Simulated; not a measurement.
# SrB6, r2SCAN: a self-consistent calculation at fixed positions

Program: an electronic-structure code (development build), plane waves with its own PAW datasets. The cell matches entry 5910016 of the Crystallography Open Database, at 0.960 times its volume per atom.

## Input

Lengths are in Å, energies in eV and positions fractional. Keys for the starting density, mixing and convergence are left out.

```yaml
crystal:
  lattice:
    - [4.1338869, 0.0, 0.0]
    - [0.0, 4.1338869, 0.0]
    - [0.0, 0.0, 4.1338869]
  atoms:
    - { symbol: Sr, position: [0.0, 0.0, 0.0] }
    - { symbol: B, position: [0.5, 0.5, 0.207] }
    - { symbol: B, position: [0.5, 0.5, 0.793] }
    - { symbol: B, position: [0.207, 0.5, 0.5] }
    - { symbol: B, position: [0.793, 0.5, 0.5] }
    - { symbol: B, position: [0.5, 0.207, 0.5] }
    - { symbol: B, position: [0.5, 0.793, 0.5] }
kpoints:
  mp_grid: { grid: [4, 4, 4], shift: [0.0, 0.0, 0.0] }
magnetization:
  spin_polarized: false
scf:
  occupations: { method: fermi_dirac, width: 0.1187 }
  lower_state_search: "off"
hamiltonian:
  pseudopotentials: { kind: paw }
  xc: r2scan
basis:
  ecutwfc: 500
```

## Result

- Free energy: -4497.9794 eV per cell, -642.5685 eV per atom (its zero depends on the PAW datasets)
- Energy extrapolated to zero smearing: -4497.9699 eV per cell
- Valence electrons: 28
- k-points at the start of the run: 10
- Spin: not polarised

Electrons near each atom are the smooth valence density's integral over a sphere (radii in Å: Sr 1.40, B 1.15). The spheres may overlap, only waves up to 11 Å⁻¹ are summed, and the values aren't ionic charges.

| Atom | Electrons |
|---|---|
| Sr 1 | 8.06 |
| B 2 | 3.70 |
| B 3 | 3.70 |
| B 4 | 3.70 |
| B 5 | 3.70 |
| B 6 | 3.70 |
| B 7 | 3.70 |

Long-wave Fourier components of the smooth valence density, as its integral over the cell times exp(-iG·r), in electrons:

| h k l | d, Å | Re | Im |
|---|---|---|---|
| 0 0 1 | 4.134 | -0.83 | 0.00 |
| 0 1 0 | 4.134 | -0.83 | 0.00 |
| 1 0 0 | 4.134 | -0.83 | 0.00 |
| 0 1 1 | 2.923 | 5.75 | 0.00 |
| 0 1 -1 | 2.923 | 5.75 | 0.00 |
| 1 0 1 | 2.923 | 5.75 | 0.00 |
| 1 0 -1 | 2.923 | 5.75 | 0.00 |
| 1 1 0 | 2.923 | 5.75 | 0.00 |
| 1 -1 0 | 2.923 | 5.75 | 0.00 |
| 1 1 1 | 2.387 | 4.92 | 0.00 |
| 1 1 -1 | 2.387 | 4.92 | 0.00 |
| 1 -1 1 | 2.387 | 4.92 | 0.00 |
| 1 -1 -1 | 2.387 | 4.92 | 0.00 |
| 0 0 2 | 2.067 | 3.85 | 0.00 |

This state isn't known to be the ground state.
